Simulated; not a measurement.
# Co2F4, r2SCAN: a self-consistent calculation at fixed positions

Program: an electronic-structure code (development build), plane waves with its own PAW datasets. The cell is a known structure type with other elements put in, then strained and with its atoms displaced. It was generated, and needn't be a real material.

## Input

Lengths are in Å, energies in eV and positions fractional. Keys for the starting density, mixing and convergence are left out.

```yaml
crystal:
  lattice:
    - [4.426667, -0.038962, -0.016244]
    - [-0.038962, 4.464406, 0.013352]
    - [-0.010821, 0.008895, 2.966705]
  atoms:
    - { symbol: Co, position: [0.013205, 0.972834, 0.99798], spin: 3.0 }
    - { symbol: Co, position: [0.51413, 0.525125, 0.477536], spin: -3.0 }
    - { symbol: F, position: [0.268937, 0.296315, 0.00359] }
    - { symbol: F, position: [0.182943, 0.794455, 0.524047] }
    - { symbol: F, position: [0.708686, 0.678096, 0.987111] }
    - { symbol: F, position: [0.822678, 0.173678, 0.481132] }
kpoints:
  mp_grid: { grid: [4, 4, 6], shift: [0.0, 0.0, 0.0] }
magnetization:
  spin_polarized: true
scf:
  occupations: { method: fermi_dirac }
hamiltonian:
  pseudopotentials: { kind: paw }
  xc: r2scan
basis:
  ecutwfc: 500
```

## Result

- Free energy: -13502.3336 eV per cell, -2250.3889 eV per atom (its zero depends on the PAW datasets)
- Energy extrapolated to zero smearing: -13502.3312 eV per cell
- Valence electrons: 62
- k-points at the start of the run: 52
- Spin: collinear
- Total spin moment of the cell: about 0.0 μB

Electrons near each atom are the smooth valence density's integral over a sphere (radii in Å: Co 1.39, F 0.96). The spheres may overlap, only waves up to 11 Å⁻¹ are summed, and the values aren't ionic charges. The spin moments are the program's own, from other spheres that don't overlap.

| Atom | Electrons | Spin moment, μB |
|---|---|---|
| Co 1 | 17.88 | 2.42 |
| Co 2 | 17.07 | -2.44 |
| F 3 | 6.82 | 0.00 |
| F 4 | 6.89 | 0.04 |
| F 5 | 6.90 | -0.04 |
| F 6 | 6.82 | 0.04 |

Long-wave Fourier components of the smooth valence density, as the integral over the cell of the density times exp(-iG·r), in electrons:

| h k l | d, Å | Re | Im |
|---|---|---|---|
| 0 1 0 | 4.464 | 0.08 | 4.72 |
| 1 0 0 | 4.426 | 3.05 | -0.19 |
| 1 -1 0 | 3.171 | 28.5 | -1.51 |
| 1 1 0 | 3.116 | 26.7 | -2.47 |
| 0 0 1 | 2.967 | 0.20 | -1.09 |
| 0 1 1 | 2.478 | 13.5 | 1.02 |
| 1 0 -1 | 2.473 | 15.5 | -3.68 |
| 0 1 -1 | 2.464 | 16.4 | -1.97 |
| 1 0 1 | 2.456 | 17.1 | -0.33 |
| 0 2 0 | 2.232 | 7.07 | -2.11 |
| 2 0 0 | 2.213 | 6.75 | -4.55 |
| 1 -1 -1 | 2.176 | 13.2 | -2.83 |
| 1 -1 1 | 2.156 | 15.1 | -5.33 |
| 1 1 -1 | 2.150 | -15.2 | 2.88 |

This state isn't known to be the ground state.
